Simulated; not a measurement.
# Cl8SbAg3, a composed functional: a self-consistent calculation at fixed positions

Program: an electronic-structure code (development build), plane waves with its own PAW datasets. The cell is a slab in vacuum. It was generated, and needn't be a real material.

## Input

Lengths are in Å, energies in eV and positions fractional. Keys for the starting density, mixing and convergence are left out.

```yaml
crystal:
  lattice:
    - [10.006579, 0.0, 0.0]
    - [0.369595, 7.266817, 0.0]
    - [0.0, 0.0, 20.99394169]
  atoms:
    - { symbol: Cl, position: [0.682513, 0.980379, 0.59512129] }
    - { symbol: Cl, position: [0.961588, 0.106226, 0.48776251] }
    - { symbol: Cl, position: [0.359431, 0.507223, 0.45980551] }
    - { symbol: Cl, position: [0.8098, 0.510433, 0.41514505] }
    - { symbol: Cl, position: [0.037503, 0.474814, 0.54214063] }
    - { symbol: Cl, position: [0.613516, 0.608154, 0.53943415] }
    - { symbol: Sb, position: [0.589357, 0.501928, 0.43936271] }
    - { symbol: Ag, position: [0.321877, 0.035796, 0.54006765] }
    - { symbol: Ag, position: [0.28789, 0.172624, 0.42059714] }
    - { symbol: Ag, position: [0.889958, 0.848205, 0.45429109] }
    - { symbol: Cl, position: [0.613094, 0.226651, 0.4611428] }
    - { symbol: Cl, position: [0.554214, 0.812056, 0.40487871] }
kpoints:
  mp_grid: { grid: [2, 3, 1], shift: [0.0, 0.5, 0.0] }
magnetization:
  spin_polarized: false
scf:
  occupations: { method: fermi_dirac }
  lower_state_search: "off"
hamiltonian:
  pseudopotentials: { kind: paw }
  xc: { exchange: rpw86, correlation: lda }
efield:
  axis: 3
  dipole_correction: true
  amplitude: 0.036
basis:
  ecutwfc: 420
```

## Result

- Free energy: -38568.5526 eV per cell, -3214.0460 eV per atom (its zero depends on the PAW datasets)
- Energy extrapolated to zero smearing: -38568.3754 eV per cell
- Valence electrons: 128
- k-points at the start of the run: 4
- Spin: not polarised

Electrons near each atom are the smooth valence density's integral over a sphere (radii in Å: Cl 1.28, Sb 1.40, Ag 1.40). The spheres may overlap, only waves up to 11 Å⁻¹ are summed, and the values aren't ionic charges.

| Atom | Electrons |
|---|---|
| Cl 1 | 5.98 |
| Cl 2 | 6.23 |
| Cl 3 | 6.25 |
| Cl 4 | 6.29 |
| Cl 5 | 5.99 |
| Cl 6 | 6.28 |
| Sb 7 | 13.68 |
| Ag 8 | 17.71 |
| Ag 9 | 17.78 |
| Ag 10 | 17.99 |
| Cl 11 | 6.45 |
| Cl 12 | 6.23 |

Long-wave Fourier components of the smooth valence density, as its integral over the cell times exp(-iG·r), in electrons:

| h k l | d, Å | Re | Im |
|---|---|---|---|
| 0 0 1 | 20.994 | -117 | -18.8 |
| 0 0 2 | 10.497 | 89.2 | 32.5 |
| 1 0 0 | 9.994 | -17.6 | 3.20 |
| 1 0 1 | 9.024 | 16.7 | 1.12 |
| 1 0 -1 | 9.024 | 13.2 | -5.73 |
| 0 1 0 | 7.267 | 13.0 | -4.71 |
| 1 0 2 | 7.238 | -12.4 | -5.12 |
| 1 0 -2 | 7.238 | -3.69 | 5.55 |
| 0 0 3 | 6.998 | -51.8 | -37.7 |
| 0 1 1 | 6.867 | -13.5 | 10.1 |
| 0 1 -1 | 6.867 | -10.3 | -1.26 |
| 1 1 0 | 6.025 | -19.6 | -10.3 |
| 0 1 2 | 5.975 | 11.7 | -13.0 |
| 0 1 -2 | 5.975 | 6.27 | 6.19 |

This state isn't known to be the ground state.
